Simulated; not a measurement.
# KAuF6, PBE: a self-consistent calculation at fixed positions

Program: an electronic-structure code (development build), plane waves with its own PAW datasets. The cell is strained, with displaced atoms. It was generated, and needn't be a real material.

## Input

Lengths are in Å, energies in eV and positions fractional. Keys for the starting density, mixing and convergence are left out.

```yaml
crystal:
  lattice:
    - [3.983364, 2.295064, 2.637843]
    - [-3.83705, 2.259276, 2.444702]
    - [0.042164, -4.420623, 2.422604]
  atoms:
    - { symbol: K, position: [0.484077, 0.489032, 0.512457] }
    - { symbol: Au, position: [0.977512, 0.027676, 0.031633] }
    - { symbol: F, position: [0.31526, 0.288946, 0.950261] }
    - { symbol: F, position: [0.928868, 0.276188, 0.235494] }
    - { symbol: F, position: [0.281249, 0.921168, 0.280548] }
    - { symbol: F, position: [0.048129, 0.716942, 0.714739] }
    - { symbol: F, position: [0.732257, 0.715823, 0.041713] }
    - { symbol: F, position: [0.729329, 0.024294, 0.737793] }
kpoints:
  mp_grid: { grid: [4, 4, 4], shift: [0.0, 0.0, 0.5] }
magnetization:
  spin_polarized: false
scf:
  occupations: { method: fermi_dirac }
  lower_state_search: "off"
hamiltonian:
  pseudopotentials: { kind: paw }
  xc: pbe
basis:
  ecutwfc: 420
```

## Result

- Free energy: -19528.0967 eV per cell, -2441.0121 eV per atom (its zero depends on the PAW datasets)
- Energy extrapolated to zero smearing: -19528.0845 eV per cell
- Valence electrons: 70
- k-points at the start of the run: 32
- Spin: not polarised

Electrons near each atom are the smooth valence density's integral over a sphere (radii in Å: K 1.40, Au 1.40, F 0.96). The spheres may overlap, only waves up to 11 Å⁻¹ are summed, and the values aren't ionic charges.

| Atom | Electrons |
|---|---|
| K 1 | 7.80 |
| Au 2 | 19.39 |
| F 3 | 6.56 |
| F 4 | 7.15 |
| F 5 | 6.59 |
| F 6 | 6.60 |
| F 7 | 6.63 |
| F 8 | 6.71 |

Long-wave Fourier components of the smooth valence density, as the integral over the cell of the density times exp(-iG·r), in electrons:

| h k l | d, Å | Re | Im |
|---|---|---|---|
| 1 0 0 | 5.183 | 14.9 | 2.69 |
| 0 1 0 | 4.944 | 14.7 | -0.87 |
| 0 0 1 | 4.908 | 17.7 | -2.01 |
| 1 -1 0 | 3.906 | 19.0 | 3.42 |
| 1 0 -1 | 3.889 | 19.5 | 7.23 |
| 0 1 -1 | 3.862 | 20.2 | -1.35 |
| 1 1 0 | 3.320 | 11.6 | 2.71 |
| 1 0 1 | 3.309 | 10.5 | 1.19 |
| 0 1 1 | 3.197 | 8.50 | -6.11 |
| 1 1 -1 | 3.097 | 19.6 | 3.56 |
| 1 -1 1 | 3.097 | 17.7 | 4.80 |
| 1 -1 -1 | 3.017 | 16.3 | 2.95 |
| 2 0 0 | 2.592 | 3.29 | 7.91 |
| 1 1 1 | 2.498 | -23.2 | -4.43 |

This state isn't known to be the ground state.
